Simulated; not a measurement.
# TiNa11F12, PBE: a self-consistent calculation at fixed positions

Program: an electronic-structure code (development build), plane waves with its own PAW datasets. The cell is a crystal's, with a point defect. It was generated, and needn't be a real material.

## Input

Lengths are in Å, energies in eV and positions fractional. Keys for the starting density, mixing and convergence are left out.

```yaml
crystal:
  lattice:
    - [0.0, 4.5990362, 4.5990362]
    - [4.5990362, 0.0, 4.5990362]
    - [6.8985543, 6.8985543, 0.0]
  atoms:
    - { symbol: Ti, position: [0.0, 0.0, 0.0], spin: 1.0 }
    - { symbol: Na, position: [0.0, 0.0, 0.333333333] }
    - { symbol: Na, position: [0.0, 0.0, 0.666666667] }
    - { symbol: Na, position: [0.0, 0.5, 0.0] }
    - { symbol: Na, position: [0.0, 0.5, 0.333333333] }
    - { symbol: Na, position: [0.0, 0.5, 0.666666667] }
    - { symbol: Na, position: [0.5, 0.0, 0.0] }
    - { symbol: Na, position: [0.5, 0.0, 0.333333333] }
    - { symbol: Na, position: [0.5, 0.0, 0.666666667] }
    - { symbol: Na, position: [0.5, 0.5, 0.0] }
    - { symbol: Na, position: [0.5, 0.5, 0.333333333] }
    - { symbol: Na, position: [0.5, 0.5, 0.666666667] }
    - { symbol: F, position: [0.25, 0.25, 0.166666667] }
    - { symbol: F, position: [0.25, 0.25, 0.5] }
    - { symbol: F, position: [0.25, 0.25, 0.833333333] }
    - { symbol: F, position: [0.25, 0.75, 0.166666667] }
    - { symbol: F, position: [0.25, 0.75, 0.5] }
    - { symbol: F, position: [0.25, 0.75, 0.833333333] }
    - { symbol: F, position: [0.75, 0.25, 0.166666667] }
    - { symbol: F, position: [0.75, 0.25, 0.5] }
    - { symbol: F, position: [0.75, 0.25, 0.833333333] }
    - { symbol: F, position: [0.75, 0.75, 0.166666667] }
    - { symbol: F, position: [0.75, 0.75, 0.5] }
    - { symbol: F, position: [0.75, 0.75, 0.833333333] }
kpoints:
  mp_grid: { grid: [4, 4, 3], shift: [0.0, 0.0, 0.0] }
magnetization:
  spin_polarized: true
scf:
  occupations: { method: gaussian, width: 0.0206 }
hamiltonian:
  pseudopotentials: { kind: paw }
  xc: pbe
basis:
  ecutwfc: 420
total_charge: 2
```

## Result

- Free energy: -28590.8213 eV per cell, -1191.2842 eV per atom (its zero depends on the PAW datasets)
- Energy extrapolated to zero smearing: -28590.8213 eV per cell
- Valence electrons: 193
- k-points at the start of the run: 26 (the crystal's symmetry wasn't imposed)
- Spin: collinear
- Total spin moment of the cell: about 1.0 μB

Electrons near each atom are the smooth valence density's integral over a sphere (radii in Å: Ti 1.40, Na 1.40, F 0.96). The spheres may overlap, only waves up to 11 Å⁻¹ are summed, and the values aren't ionic charges. The spin moments are the program's own, from other spheres that don't overlap.

| Atom | Electrons | Spin moment, μB |
|---|---|---|
| Ti 1 | 10.25 | 0.83 |
| Na 2 | 8.46 | 0.00 |
| Na 3 | 8.46 | 0.00 |
| Na 4 | 8.47 | 0.00 |
| Na 5 | 8.46 | 0.00 |
| Na 6 | 8.46 | 0.00 |
| Na 7 | 8.47 | 0.00 |
| Na 8 | 8.46 | 0.00 |
| Na 9 | 8.46 | 0.00 |
| Na 10 | 8.47 | 0.00 |
| Na 11 | 8.44 | 0.00 |
| Na 12 | 8.44 | 0.00 |
| F 13 | 6.71 | 0.00 |
| F 14 | 6.71 | 0.00 |
| F 15 | 6.67 | -0.01 |
| F 16 | 6.68 | 0.00 |
| F 17 | 6.71 | 0.00 |
| F 18 | 6.67 | -0.01 |
| F 19 | 6.67 | -0.01 |
| F 20 | 6.71 | 0.00 |
| F 21 | 6.68 | 0.00 |
| F 22 | 6.67 | -0.01 |
| F 23 | 6.71 | 0.00 |
| F 24 | 6.71 | 0.00 |

Long-wave Fourier components of the smooth valence density, as its integral over the cell times exp(-iG·r), in electrons:

| h k l | d, Å | Re | Im |
|---|---|---|---|
| 0 0 1 | 7.966 | 1.80 | 0.00 |
| 1 1 1 | 5.633 | 1.62 | 0.00 |
| 0 1 1 | 5.311 | 1.43 | 0.00 |
| 1 0 0 | 5.311 | 1.68 | 0.00 |
| 1 0 1 | 5.311 | 1.38 | 0.00 |
| 0 1 0 | 5.311 | 1.65 | 0.00 |
| 1 1 2 | 4.599 | 1.50 | 0.00 |
| 1 1 0 | 4.599 | 1.13 | 0.00 |
| 0 0 2 | 3.983 | 1.59 | 0.00 |
| 0 1 2 | 3.864 | 0.80 | 0.00 |
| 1 0 -1 | 3.864 | 1.29 | 0.00 |
| 1 0 2 | 3.864 | 0.70 | 0.00 |
| 0 1 -1 | 3.864 | 1.17 | 0.00 |
| 1 1 3 | 3.252 | 0.74 | 0.00 |

This state isn't known to be the ground state.
